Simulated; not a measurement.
# TlLa, PBE: a self-consistent calculation at fixed positions

Program: an electronic-structure code (development build), plane waves with its own PAW datasets. The cell is a known structure type with other elements put in, then strained and with its atoms displaced. It was generated, and needn't be a real material.

## Input

Lengths are in Å, energies in eV and positions fractional. Keys for the starting density, mixing and convergence are left out.

```yaml
crystal:
  lattice:
    - [3.93504, -0.013434, -0.004394]
    - [-0.013434, 3.991019, -0.062642]
    - [-0.004394, -0.062642, 4.15162]
  atoms:
    - { symbol: Tl, position: [0.007498, 0.997117, 0.99821] }
    - { symbol: La, position: [0.524686, 0.536559, 0.533131] }
kpoints:
  mp_grid: { grid: [5, 5, 4], shift: [0.0, 0.5, 0.5] }
magnetization:
  spin_polarized: false
scf:
  occupations: { method: fermi_dirac }
  lower_state_search: "off"
hamiltonian:
  pseudopotentials: { kind: paw }
  xc: pbe
basis:
  ecutwfc: 420
```

## Result

- Free energy: -17695.0610 eV per cell, -8847.5305 eV per atom (its zero depends on the PAW datasets)
- Energy extrapolated to zero smearing: -17695.0305 eV per cell
- Valence electrons: 24
- k-points at the start of the run: 50
- Spin: not polarised

Electrons near each atom are the smooth valence density's integral over a sphere (radii in Å: Tl 1.40, La 1.40). The spheres may overlap, only waves up to 11 Å⁻¹ are summed, and the values aren't ionic charges.

| Atom | Electrons |
|---|---|
| Tl 1 | 11.35 |
| La 2 | 8.18 |

Long-wave Fourier components of the smooth valence density, as its integral over the cell times exp(-iG·r), in electrons:

| h k l | d, Å | Re | Im |
|---|---|---|---|
| 0 0 1 | 4.150 | 3.16 | 1.39 |
| 0 1 0 | 3.990 | 3.22 | 1.52 |
| 1 0 0 | 3.935 | 3.13 | 0.48 |
| 0 1 -1 | 2.921 | 10.4 | -0.04 |
| 1 0 -1 | 2.859 | 10.1 | -0.19 |
| 1 0 1 | 2.852 | 9.85 | -1.50 |
| 0 1 1 | 2.833 | 9.65 | -1.32 |
| 1 -1 0 | 2.811 | 9.87 | -0.16 |
| 1 1 0 | 2.792 | 9.54 | -1.48 |
| 1 -1 1 | 2.349 | 2.51 | 0.06 |
| 1 1 -1 | 2.342 | 2.53 | 0.23 |
| 1 -1 -1 | 2.306 | 2.53 | -1.02 |
| 1 1 1 | 2.292 | 2.83 | 1.20 |
| 0 0 2 | 2.075 | 5.56 | -0.59 |

This state isn't known to be the ground state.
